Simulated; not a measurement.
# B12Y2, PBE: a self-consistent calculation at fixed positions

Program: an electronic-structure code (development build), plane waves with its own PAW datasets. The cell is a known structure type with other elements put in, then strained and with its atoms displaced. It was generated, and needn't be a real material.

## Input

Lengths are in Å, energies in eV and positions fractional. Keys for the starting density, mixing and convergence are left out.

```yaml
crystal:
  lattice:
    - [4.695026, -0.03132, 0.079217]
    - [-0.03132, 4.698781, 0.018245]
    - [0.100556, 0.02316, 5.871614]
  atoms:
    - { symbol: B, position: [0.988458, 0.005809, 0.155362] }
    - { symbol: B, position: [6.7e-05, 0.002166, 0.83314] }
    - { symbol: B, position: [0.505188, 0.496745, 0.842831] }
    - { symbol: B, position: [0.497219, 0.489887, 0.16189] }
    - { symbol: B, position: [0.69234, 0.177498, 0.341764] }
    - { symbol: B, position: [0.818431, 0.66944, 0.332092] }
    - { symbol: B, position: [0.325914, 0.818611, 0.343197] }
    - { symbol: B, position: [0.196932, 0.318062, 0.353525] }
    - { symbol: B, position: [0.705503, 0.812404, 0.656635] }
    - { symbol: B, position: [0.830186, 0.297723, 0.661575] }
    - { symbol: B, position: [0.292664, 0.185588, 0.64412] }
    - { symbol: B, position: [0.190991, 0.666003, 0.63792] }
    - { symbol: "Y", position: [0.004352, 0.500702, 0.993185] }
    - { symbol: "Y", position: [0.492574, 0.015709, 0.99705] }
kpoints:
  mp_grid: { grid: [4, 4, 3], shift: [0.5, 0.5, 0.5] }
magnetization:
  spin_polarized: false
scf:
  occupations: { method: fermi_dirac }
  lower_state_search: "off"
hamiltonian:
  pseudopotentials: { kind: paw }
  xc: pbe
basis:
  ecutwfc: 420
```

## Result

- Free energy: -9560.3869 eV per cell, -682.8848 eV per atom (its zero depends on the PAW datasets)
- Energy extrapolated to zero smearing: -9560.3726 eV per cell
- Valence electrons: 58
- k-points at the start of the run: 24
- Spin: not polarised

Electrons near each atom are the smooth valence density's integral over a sphere (radii in Å: B 1.15, Y 1.40). The spheres may overlap, only waves up to 11 Å⁻¹ are summed, and the values aren't ionic charges.

| Atom | Electrons |
|---|---|
| B 1 | 3.01 |
| B 2 | 3.12 |
| B 3 | 2.99 |
| B 4 | 3.07 |
| B 5 | 2.65 |
| B 6 | 2.64 |
| B 7 | 2.64 |
| B 8 | 2.70 |
| B 9 | 2.61 |
| B 10 | 2.69 |
| B 11 | 2.72 |
| B 12 | 2.62 |
| Y 13 | 9.67 |
| Y 14 | 9.64 |

Long-wave Fourier components of the smooth valence density, as its integral over the cell times exp(-iG·r), in electrons:

| h k l | d, Å | Re | Im |
|---|---|---|---|
| 0 0 1 | 5.869 | 12.0 | 0.33 |
| 0 1 0 | 4.698 | -0.17 | -1.28 |
| 1 0 0 | 4.693 | 0.50 | -0.48 |
| 1 0 1 | 3.728 | -0.20 | 0.96 |
| 0 1 1 | 3.683 | 0.21 | -0.62 |
| 0 1 -1 | 3.653 | -0.17 | -0.56 |
| 1 0 -1 | 3.606 | -0.30 | -0.65 |
| 1 -1 0 | 3.343 | -7.28 | -0.14 |
| 1 1 0 | 3.298 | -7.67 | 0.64 |
| 0 0 2 | 2.934 | 4.56 | 0.43 |
| 1 -1 1 | 2.928 | -7.11 | -0.89 |
| 1 1 1 | 2.912 | -6.38 | 0.17 |
| 1 -1 -1 | 2.882 | -6.36 | -0.96 |
| 1 1 -1 | 2.839 | -6.56 | 0.62 |

This state isn't known to be the ground state.
